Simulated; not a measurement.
# Re2Ga2Si2, a composed functional: a self-consistent calculation at fixed positions

Program: an electronic-structure code (development build), plane waves with its own PAW datasets. The cell is strained, with displaced atoms. It was generated, and needn't be a real material.

## Input

Lengths are in Å, energies in eV and positions fractional. Keys for the starting density, mixing and convergence are left out.

```yaml
crystal:
  lattice:
    - [3.211387, 0.038981, -0.040295]
    - [0.038981, 3.240694, 0.017823]
    - [-0.101601, 0.04494, 8.24509]
  atoms:
    - { symbol: Re, position: [0.763469, 0.754642, 0.727451], spin: 2.0 }
    - { symbol: Re, position: [0.206182, 0.285866, 0.266247], spin: 2.0 }
    - { symbol: Ga, position: [0.270476, 0.254223, 0.902483] }
    - { symbol: Ga, position: [0.751686, 0.782553, 0.098055] }
    - { symbol: Si, position: [0.736307, 0.799662, 0.406107] }
    - { symbol: Si, position: [0.271549, 0.243991, 0.600976] }
kpoints:
  mp_grid: { grid: [3, 3, 1], shift: [0, 0, 0] }
magnetization:
  spin_polarized: true
scf:
  occupations: { method: gaussian, width: 0.027 }
hamiltonian:
  pseudopotentials: { kind: paw }
  xc: { preset: r2scan0, exx: 0.214 }
basis:
  ecutwfc: 500
```

## Result

The hybrid ran on the mesh above. Its free energy and density were then corrected to a 6×6×3 mesh, by adding the change that an r2SCAN run showed between the two meshes.

- Free energy: -30612.8331 eV per cell, -5102.1388 eV per atom (its zero depends on the PAW datasets)
- Valence electrons: 64
- k-points at the start of the run: 5
- Spin: collinear, with every site's spin moment under 0.01 μB

Electrons near each atom are the smooth valence density's integral over a sphere (radii in Å: Re 1.40, Ga 1.40, Si 1.40). The spheres may overlap, only waves up to 11 Å⁻¹ are summed, and the values aren't ionic charges.

| Atom | Electrons |
|---|---|
| Re 1 | 13.93 |
| Re 2 | 13.86 |
| Ga 3 | 12.32 |
| Ga 4 | 12.36 |
| Si 5 | 3.79 |
| Si 6 | 3.87 |

Long-wave Fourier components of the smooth valence density, as its integral over the cell times exp(-iG·r), in electrons:

| h k l | d, Å | Re | Im |
|---|---|---|---|
| 0 0 1 | 8.243 | 11.1 | 0.01 |
| 0 0 2 | 4.121 | -12.4 | -0.93 |
| 0 1 0 | 3.240 | 0.39 | -0.03 |
| 1 0 0 | 3.210 | 1.82 | 0.40 |
| 0 1 1 | 3.027 | -3.60 | 0.23 |
| 1 0 -1 | 3.017 | 3.48 | 2.02 |
| 0 1 -1 | 3.004 | 5.85 | -1.23 |
| 1 0 1 | 2.966 | -5.36 | -2.67 |
| 0 0 3 | 2.748 | 1.15 | 0.32 |
| 1 0 -2 | 2.564 | -20.4 | 0.75 |
| 0 1 2 | 2.561 | 19.5 | -2.12 |
| 0 1 -2 | 2.533 | -15.7 | 1.90 |
| 1 0 2 | 2.502 | 14.9 | -0.91 |
| 1 1 0 | 2.309 | -27.4 | 3.31 |

This state isn't known to be the ground state.
